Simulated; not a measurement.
# W2Al2B2, PBE: a self-consistent calculation at fixed positions

Program: an electronic-structure code (development build), plane waves with its own PAW datasets. The cell matches entry 4343329 of the Crystallography Open Database, at 0.992 times its volume per atom.

## Input

Lengths are in Å, energies in eV and positions fractional. Keys for the starting density, mixing and convergence are left out.

```yaml
crystal:
  lattice:
    - [3.192783, 0.0, 0.0]
    - [1.596392, -6.933803, 0.0]
    - [0.0, 0.0, -3.093458]
  atoms:
    - { symbol: W, position: [0.91002, 0.17996, 0.75] }
    - { symbol: W, position: [0.08998, 0.82004, 0.25] }
    - { symbol: Al, position: [0.30058, 0.39884, 0.25] }
    - { symbol: Al, position: [0.69942, 0.60116, 0.75] }
    - { symbol: B, position: [0.4645, 0.071, 0.25] }
    - { symbol: B, position: [0.5355, 0.929, 0.75] }
kpoints:
  mp_grid: { grid: [6, 3, 6], shift: [0.5, 0.5, 0.5] }
magnetization:
  spin_polarized: false
scf:
  occupations: { method: fermi_dirac }
  lower_state_search: "off"
hamiltonian:
  pseudopotentials: { kind: paw }
  xc: pbe
basis:
  ecutwfc: 420
```

## Result

- Free energy: -22158.2445 eV per cell, -3693.0408 eV per atom (its zero depends on the PAW datasets)
- Energy extrapolated to zero smearing: -22158.2212 eV per cell
- Valence electrons: 40
- k-points at the start of the run: 27
- Spin: not polarised

Electrons near each atom are the smooth valence density's integral over a sphere (radii in Å: W 1.40, Al 1.40, B 1.15). The spheres may overlap, only waves up to 11 Å⁻¹ are summed, and the values aren't ionic charges.

| Atom | Electrons |
|---|---|
| W 1 | 12.82 |
| W 2 | 12.82 |
| Al 3 | 2.66 |
| Al 4 | 2.66 |
| B 5 | 3.37 |
| B 6 | 3.37 |

Long-wave Fourier components of the smooth valence density, as its integral over the cell times exp(-iG·r), in electrons:

| h k l | d, Å | Re | Im |
|---|---|---|---|
| 0 1 0 | 6.934 | 11.5 | 0.00 |
| 0 2 0 | 3.467 | -8.29 | 0.00 |
| 1 0 0 | 3.111 | 9.73 | 0.00 |
| 1 1 0 | 3.111 | 9.73 | 0.00 |
| 0 1 1 | 2.825 | 10.8 | 0.00 |
| 0 1 -1 | 2.825 | -10.8 | 0.00 |
| 1 2 0 | 2.627 | -2.91 | 0.00 |
| 1 -1 0 | 2.627 | -2.91 | 0.00 |
| 0 3 0 | 2.311 | -9.32 | 0.00 |
| 0 2 1 | 2.308 | 6.52 | 0.00 |
| 0 2 -1 | 2.308 | -6.52 | 0.00 |
| 1 0 1 | 2.194 | -5.24 | 0.00 |
| 1 0 -1 | 2.194 | 5.24 | 0.00 |
| 1 1 1 | 2.194 | 5.24 | 0.00 |

This state isn't known to be the ground state.
